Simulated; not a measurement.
# Cl6Ru4Se2, PBE: a self-consistent calculation at fixed positions

Program: an electronic-structure code (development build), plane waves with its own PAW datasets. The cell is a known structure type with other elements put in, at an estimated volume. It was generated, and needn't be a real material.

## Input

Lengths are in Å, energies in eV and positions fractional. Keys for the starting density, mixing and convergence are left out.

```yaml
crystal:
  lattice:
    - [4.498309, 5.631181, 0.0]
    - [4.498309, -5.631181, 0.0]
    - [0.0, 0.0, -5.318337]
  atoms:
    - { symbol: Cl, position: [0.616, 0.82, 0.75] }
    - { symbol: Cl, position: [0.384, 0.18, 0.25] }
    - { symbol: Cl, position: [0.82, 0.616, 0.25] }
    - { symbol: Cl, position: [0.18, 0.384, 0.75] }
    - { symbol: Ru, position: [0.836, 0.836, 0.0] }
    - { symbol: Ru, position: [0.164, 0.164, 0.5] }
    - { symbol: Ru, position: [0.164, 0.164, 0.0] }
    - { symbol: Ru, position: [0.836, 0.836, 0.5] }
    - { symbol: Se, position: [0.683, 0.317, 0.75] }
    - { symbol: Se, position: [0.317, 0.683, 0.25] }
    - { symbol: Cl, position: [0.12, 0.88, 0.75] }
    - { symbol: Cl, position: [0.88, 0.12, 0.25] }
kpoints:
  mp_grid: { grid: [3, 3, 4], shift: [0.5, 0.5, 0.0] }
magnetization:
  spin_polarized: false
scf:
  occupations: { method: methfessel_paxton, width: 0.0191 }
  lower_state_search: "off"
hamiltonian:
  pseudopotentials: { kind: paw }
  xc: pbe
basis:
  ecutwfc: 420
```

## Result

- Free energy: -40919.7355 eV per cell, -3409.9780 eV per atom (its zero depends on the PAW datasets)
- Energy extrapolated to zero smearing: -40919.7356 eV per cell
- Valence electrons: 138
- k-points at the start of the run: 12
- Spin: not polarised

Electrons near each atom are the smooth valence density's integral over a sphere (radii in Å: Cl 1.28, Ru 1.40, Se 1.40). The spheres may overlap, only waves up to 11 Å⁻¹ are summed, and the values aren't ionic charges.

| Atom | Electrons |
|---|---|
| Cl 1 | 6.73 |
| Cl 2 | 6.73 |
| Cl 3 | 6.73 |
| Cl 4 | 6.73 |
| Ru 5 | 15.82 |
| Ru 6 | 15.82 |
| Ru 7 | 15.82 |
| Ru 8 | 15.82 |
| Se 9 | 14.68 |
| Se 10 | 14.68 |
| Cl 11 | 6.37 |
| Cl 12 | 6.37 |

Long-wave Fourier components of the smooth valence density, as its integral over the cell times exp(-iG·r), in electrons:

| h k l | d, Å | Re | Im |
|---|---|---|---|
| 1 0 0 | 7.029 | 22.3 | 0.00 |
| 0 1 0 | 7.029 | 22.3 | 0.00 |
| 1 -1 0 | 5.631 | 42.6 | 0.00 |
| 1 1 0 | 4.498 | -5.45 | 0.00 |
| 0 1 1 | 4.241 | 14.9 | 0.00 |
| 0 1 -1 | 4.241 | -14.9 | 0.00 |
| 1 0 1 | 4.241 | -14.9 | 0.00 |
| 1 0 -1 | 4.241 | 14.9 | 0.00 |
| 1 -1 1 | 3.866 | 10.3 | 0.00 |
| 1 -1 -1 | 3.866 | -10.3 | 0.00 |
| 2 0 0 | 3.515 | -40.2 | 0.00 |
| 0 2 0 | 3.515 | -40.2 | 0.00 |
| 2 -1 0 | 3.465 | 40.6 | 0.00 |
| 1 -2 0 | 3.465 | 40.6 | 0.00 |

This state isn't known to be the ground state.
